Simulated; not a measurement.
# YRh2Si2, a composed functional: a self-consistent calculation at fixed positions

Program: an electronic-structure code (development build), plane waves with its own PAW datasets. The cell is a known structure type with other elements put in, at an estimated volume. It was generated, and needn't be a real material.

## Input

Lengths are in Å, energies in eV and positions fractional. Keys for the starting density, mixing and convergence are left out.

```yaml
crystal:
  lattice:
    - [0.0, 4.151271, 0.0]
    - [4.151271, 0.0, 0.0]
    - [2.075636, 2.075636, -4.832669]
  atoms:
    - { symbol: "Y", position: [0.0, 0.0, 0.0] }
    - { symbol: Rh, position: [0.75, 0.25, 0.5] }
    - { symbol: Rh, position: [0.25, 0.75, 0.5] }
    - { symbol: Si, position: [0.371, 0.371, 0.258] }
    - { symbol: Si, position: [0.629, 0.629, 0.742] }
kpoints:
  mp_grid: { grid: [5, 5, 4], shift: [0.0, 0.0, 0.5] }
magnetization:
  spin_polarized: false
scf:
  occupations: { method: fermi_dirac }
  lower_state_search: "off"
hamiltonian:
  pseudopotentials: { kind: paw }
  xc: { exchange: { slater: 0.44, pbe: 0.56 }, correlation: vwn5 }
basis:
  ecutwfc: 420
```

## Result

- Free energy: -17851.1207 eV per cell, -3570.2241 eV per atom (its zero depends on the PAW datasets)
- Energy extrapolated to zero smearing: -17851.0704 eV per cell
- Valence electrons: 53
- k-points at the start of the run: 30
- Spin: not polarised

Electrons near each atom are the smooth valence density's integral over a sphere (radii in Å: Y 1.40, Rh 1.40, Si 1.40). The spheres may overlap, only waves up to 11 Å⁻¹ are summed, and the values aren't ionic charges.

| Atom | Electrons |
|---|---|
| Y 1 | 8.85 |
| Rh 2 | 16.61 |
| Rh 3 | 16.61 |
| Si 4 | 3.88 |
| Si 5 | 3.88 |

Long-wave Fourier components of the smooth valence density, as its integral over the cell times exp(-iG·r), in electrons:

| h k l | d, Å | Re | Im |
|---|---|---|---|
| 0 0 1 | 4.833 | -20.5 | 0.00 |
| 0 1 0 | 3.814 | 4.10 | 0.00 |
| 0 1 1 | 3.814 | 4.10 | 0.00 |
| 1 0 0 | 3.814 | 4.10 | 0.00 |
| 1 0 1 | 3.814 | 4.10 | 0.00 |
| 1 1 1 | 2.935 | -14.0 | 0.00 |
| 1 -1 0 | 2.935 | -14.0 | 0.00 |
| 0 1 -1 | 2.545 | 5.16 | 0.00 |
| 1 0 -1 | 2.545 | 5.16 | 0.00 |
| 0 1 2 | 2.545 | 5.15 | 0.00 |
| 1 0 2 | 2.545 | 5.15 | 0.00 |
| 1 1 0 | 2.509 | 22.1 | 0.00 |
| 1 -1 1 | 2.509 | 22.1 | 0.00 |
| 1 -1 -1 | 2.509 | 22.1 | 0.00 |

This state isn't known to be the ground state.
